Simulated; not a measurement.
# Sc4P4O16, a composed functional: a self-consistent calculation at fixed positions

Program: an electronic-structure code (development build), plane waves with its own PAW datasets. The cell is strained, with displaced atoms. It was generated, and needn't be a real material.

## Input

Lengths are in Å, energies in eV and positions fractional. Keys for the starting density, mixing and convergence are left out.

```yaml
crystal:
  lattice:
    - [-6.33829, 0.059723, 5.585706]
    - [3.163349, -3.213634, 2.752375]
    - [3.139204, 3.225066, 2.792762]
  atoms:
    - { symbol: Sc, position: [0.063953, 0.315271, 0.803489] }
    - { symbol: Sc, position: [0.559825, 0.820646, 0.317223] }
    - { symbol: Sc, position: [0.438144, 0.185106, 0.690531] }
    - { symbol: Sc, position: [0.935186, 0.687607, 0.187305] }
    - { symbol: P, position: [0.184638, 0.935323, 0.43762] }
    - { symbol: P, position: [0.68948, 0.444363, 0.941588] }
    - { symbol: P, position: [0.311048, 0.566812, 0.064585] }
    - { symbol: P, position: [0.816894, 0.062791, 0.560842] }
    - { symbol: O, position: [0.104326, 0.6689, 0.536094] }
    - { symbol: O, position: [0.60751, 0.1783, 0.032521] }
    - { symbol: O, position: [0.317967, 0.394264, 0.89014] }
    - { symbol: O, position: [0.815752, 0.889028, 0.386852] }
    - { symbol: O, position: [0.103423, 0.039898, 0.179778] }
    - { symbol: O, position: [0.604819, 0.537379, 0.67748] }
    - { symbol: O, position: [0.138379, 0.572047, 0.070119] }
    - { symbol: O, position: [0.641229, 0.067042, 0.573126] }
    - { symbol: O, position: [0.391924, 0.828025, 0.96434] }
    - { symbol: O, position: [0.897502, 0.325758, 0.472327] }
    - { symbol: O, position: [0.363776, 0.937098, 0.433429] }
    - { symbol: O, position: [0.863804, 0.434566, 0.938388] }
    - { symbol: O, position: [0.396533, 0.45835, 0.328978] }
    - { symbol: O, position: [0.896337, 0.963939, 0.826797] }
    - { symbol: O, position: [0.180923, 0.107939, 0.614732] }
    - { symbol: O, position: [0.68072, 0.607042, 0.115277] }
kpoints:
  mp_grid: { grid: [2, 4, 4], shift: [0.0, 0.0, 0.0] }
magnetization:
  spin_polarized: false
scf:
  occupations: { method: tetrahedron }
  lower_state_search: "off"
hamiltonian:
  pseudopotentials: { kind: paw }
  xc: { exchange: r2scan, correlation: pbe }
basis:
  ecutwfc: 500
```

## Result

- Free energy: -20729.8814 eV per cell, -863.7451 eV per atom (its zero depends on the PAW datasets)
- Valence electrons: 160
- k-points at the start of the run: 20
- Spin: not polarised

Electrons near each atom are the smooth valence density's integral over a sphere (radii in Å: Sc 1.40, P 1.39, O 0.95). The spheres may overlap, only waves up to 11 Å⁻¹ are summed, and the values aren't ionic charges.

| Atom | Electrons |
|---|---|
| Sc 1 | 10.09 |
| Sc 2 | 10.03 |
| Sc 3 | 10.05 |
| Sc 4 | 10.08 |
| P 5 | 11.08 |
| P 6 | 11.42 |
| P 7 | 11.26 |
| P 8 | 11.27 |
| O 9 | 6.09 |
| O 10 | 6.09 |
| O 11 | 6.12 |
| O 12 | 6.13 |
| O 13 | 6.08 |
| O 14 | 6.06 |
| O 15 | 6.11 |
| O 16 | 6.09 |
| O 17 | 6.11 |
| O 18 | 6.12 |
| O 19 | 6.08 |
| O 20 | 6.10 |
| O 21 | 6.04 |
| O 22 | 6.07 |
| O 23 | 6.12 |
| O 24 | 6.16 |

Long-wave Fourier components of the smooth valence density, as the integral over the cell of the density times exp(-iG·r), in electrons:

| h k l | d, Å | Re | Im |
|---|---|---|---|
| 1 0 0 | 8.380 | 0.28 | 0.00 |
| 0 0 1 | 5.104 | -0.48 | 0.44 |
| 0 1 0 | 5.082 | 0.11 | -0.12 |
| 1 -1 0 | 4.527 | -0.59 | -0.08 |
| 1 0 -1 | 4.493 | -0.51 | 0.15 |
| 1 0 1 | 4.237 | 8.75 | 0.23 |
| 2 0 0 | 4.190 | 8.12 | 0.06 |
| 1 1 0 | 4.184 | -9.26 | 0.18 |
| 0 1 1 | 4.164 | 7.07 | 0.39 |
| 1 -1 -1 | 3.932 | 0.45 | -0.92 |
| 1 1 1 | 3.554 | 1.08 | 0.46 |
| 2 -1 0 | 3.384 | 0.54 | 0.68 |
| 2 0 -1 | 3.349 | -1.40 | 0.30 |
| 0 1 -1 | 3.219 | -46.7 | 0.44 |

This state isn't known to be the ground state.
